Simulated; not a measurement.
# Hf, PBE0: a self-consistent calculation at fixed positions

Program: an electronic-structure code (development build), plane waves with its own PAW datasets. The cell is a known structure type with other elements put in, at an estimated volume. It was generated, and needn't be a real material.

## Input

Lengths are in Å, energies in eV and positions fractional. Keys for the starting density, mixing and convergence are left out.

```yaml
crystal:
  lattice:
    - [0.0, 2.384828, 2.384828]
    - [2.384828, 0.0, 2.384828]
    - [2.384828, 2.384828, 0.0]
  atoms:
    - { symbol: Hf, position: [0.0, 0.0, 0.0] }
kpoints:
  mp_grid: { grid: [4, 4, 4], shift: [0, 0, 0] }
magnetization:
  spin_polarized: false
scf:
  occupations: { method: gaussian, width: 0.0388 }
hamiltonian:
  pseudopotentials: { kind: paw }
  xc: pbe0
basis:
  ecutwfc: 420
```

## Result

The hybrid ran on the mesh above. Its free energy and density were then corrected to a 6×6×6 mesh, by adding the change that a PBE run showed between the two meshes.

- Free energy: -15718.9536 eV per cell, -15718.9536 eV per atom (its zero depends on the PAW datasets)
- Valence electrons: 26
- k-points at the start of the run: 8
- Spin: not polarised

Electrons near each atom are the smooth valence density's integral over a sphere (radii in Å: Hf 1.40). The spheres may overlap, only waves up to 11 Å⁻¹ are summed, and the values aren't ionic charges.

| Atom | Electrons |
|---|---|
| Hf 1 | 23.67 |

Long-wave Fourier components of the smooth valence density, as its integral over the cell times exp(-iG·r), in electrons:

| h k l | d, Å | Re | Im |
|---|---|---|---|
| 0 0 1 | 2.754 | 16.2 | 0.00 |
| 0 1 0 | 2.754 | 16.2 | 0.00 |
| 1 0 0 | 2.754 | 16.2 | 0.00 |
| 1 1 1 | 2.754 | 16.2 | 0.00 |
| 0 1 1 | 2.385 | 14.4 | 0.00 |
| 1 0 1 | 2.385 | 14.4 | 0.00 |
| 1 1 0 | 2.385 | 14.4 | 0.00 |
| 0 1 -1 | 1.686 | 9.74 | 0.00 |
| 1 0 -1 | 1.686 | 9.74 | 0.00 |
| 1 1 2 | 1.686 | 9.74 | 0.00 |
| 1 2 1 | 1.686 | 9.74 | 0.00 |
| 1 -1 0 | 1.686 | 9.74 | 0.00 |
| 2 1 1 | 1.686 | 9.74 | 0.00 |
| 0 1 2 | 1.438 | 7.18 | 0.00 |

This state isn't known to be the ground state.
